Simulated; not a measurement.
# Ga4Cl8H4, r2SCAN: a self-consistent calculation at fixed positions

Program: an electronic-structure code (development build), plane waves with its own PAW datasets. The cell is strained, with displaced atoms. It was generated, and needn't be a real material.

## Input

Lengths are in Å, energies in eV and positions fractional. Keys for the starting density, mixing and convergence are left out.

```yaml
crystal:
  lattice:
    - [6.255267, -0.068333, -0.005878]
    - [3.193361, -6.097888, 0.004138]
    - [0.62191, 0.005028, -10.176157]
  atoms:
    - { symbol: Ga, position: [0.328329, 0.750682, 0.410727] }
    - { symbol: Ga, position: [0.919411, 0.757012, 0.069558] }
    - { symbol: Ga, position: [0.670228, 0.260007, 0.573899] }
    - { symbol: Ga, position: [0.062086, 0.281479, 0.921023] }
    - { symbol: Cl, position: [0.940477, 0.798762, 0.416839] }
    - { symbol: Cl, position: [0.259645, 0.789042, 0.075215] }
    - { symbol: Cl, position: [0.056179, 0.19543, 0.595573] }
    - { symbol: Cl, position: [0.763347, 0.20192, 0.917492] }
    - { symbol: Cl, position: [0.42975, 0.631759, 0.661497] }
    - { symbol: Cl, position: [0.940934, 0.624886, 0.86682] }
    - { symbol: Cl, position: [0.55426, 0.360916, 0.374098] }
    - { symbol: Cl, position: [0.099356, 0.360228, 0.149724] }
    - { symbol: H, position: [0.421105, 0.891669, 0.369136] }
    - { symbol: H, position: [0.692019, 0.875759, 0.126673] }
    - { symbol: H, position: [0.596086, 0.111834, 0.619233] }
    - { symbol: H, position: [0.280086, 0.138392, 0.875876] }
kpoints:
  mp_grid: { grid: [3, 3, 2], shift: [0.5, 0.5, 0.0] }
magnetization:
  spin_polarized: false
scf:
  occupations: { method: fermi_dirac }
  lower_state_search: "off"
hamiltonian:
  pseudopotentials: { kind: paw }
  xc: r2scan
basis:
  ecutwfc: 500
```

## Result

- Free energy: -23905.1159 eV per cell, -1494.0697 eV per atom (its zero depends on the PAW datasets)
- Energy extrapolated to zero smearing: -23905.1159 eV per cell
- Valence electrons: 112
- k-points at the start of the run: 10
- Spin: not polarised

Electrons near each atom are the smooth valence density's integral over a sphere (radii in Å: Ga 1.40, Cl 1.28, H 0.66). The spheres may overlap, only waves up to 11 Å⁻¹ are summed, and the values aren't ionic charges.

| Atom | Electrons |
|---|---|
| Ga 1 | 12.07 |
| Ga 2 | 12.31 |
| Ga 3 | 12.42 |
| Ga 4 | 12.56 |
| Cl 5 | 6.19 |
| Cl 6 | 6.21 |
| Cl 7 | 6.22 |
| Cl 8 | 6.25 |
| Cl 9 | 6.18 |
| Cl 10 | 6.32 |
| Cl 11 | 6.28 |
| Cl 12 | 6.20 |
| H 13 | 0.74 |
| H 14 | 0.78 |
| H 15 | 0.78 |
| H 16 | 0.83 |

Long-wave Fourier components of the smooth valence density, as its integral over the cell times exp(-iG·r), in electrons:

| h k l | d, Å | Re | Im |
|---|---|---|---|
| 0 0 1 | 10.175 | 1.19 | 0.79 |
| 0 1 0 | 6.063 | -8.52 | -0.37 |
| 1 1 0 | 5.600 | 16.8 | 1.17 |
| 1 0 0 | 5.501 | 17.8 | -0.62 |
| 0 1 -1 | 5.214 | -21.8 | 3.69 |
| 0 1 1 | 5.203 | 18.6 | -0.11 |
| 0 0 2 | 5.088 | 30.5 | 2.32 |
| 1 1 1 | 5.023 | -21.6 | 0.77 |
| 1 0 1 | 4.956 | 22.3 | 1.20 |
| 1 1 -1 | 4.797 | -38.1 | -0.56 |
| 1 0 -1 | 4.730 | 38.7 | -1.92 |
| 0 1 -2 | 3.902 | 5.46 | 1.59 |
| 0 1 2 | 3.893 | 2.63 | -2.45 |
| 1 1 2 | 3.872 | 14.8 | 2.68 |

This state isn't known to be the ground state.
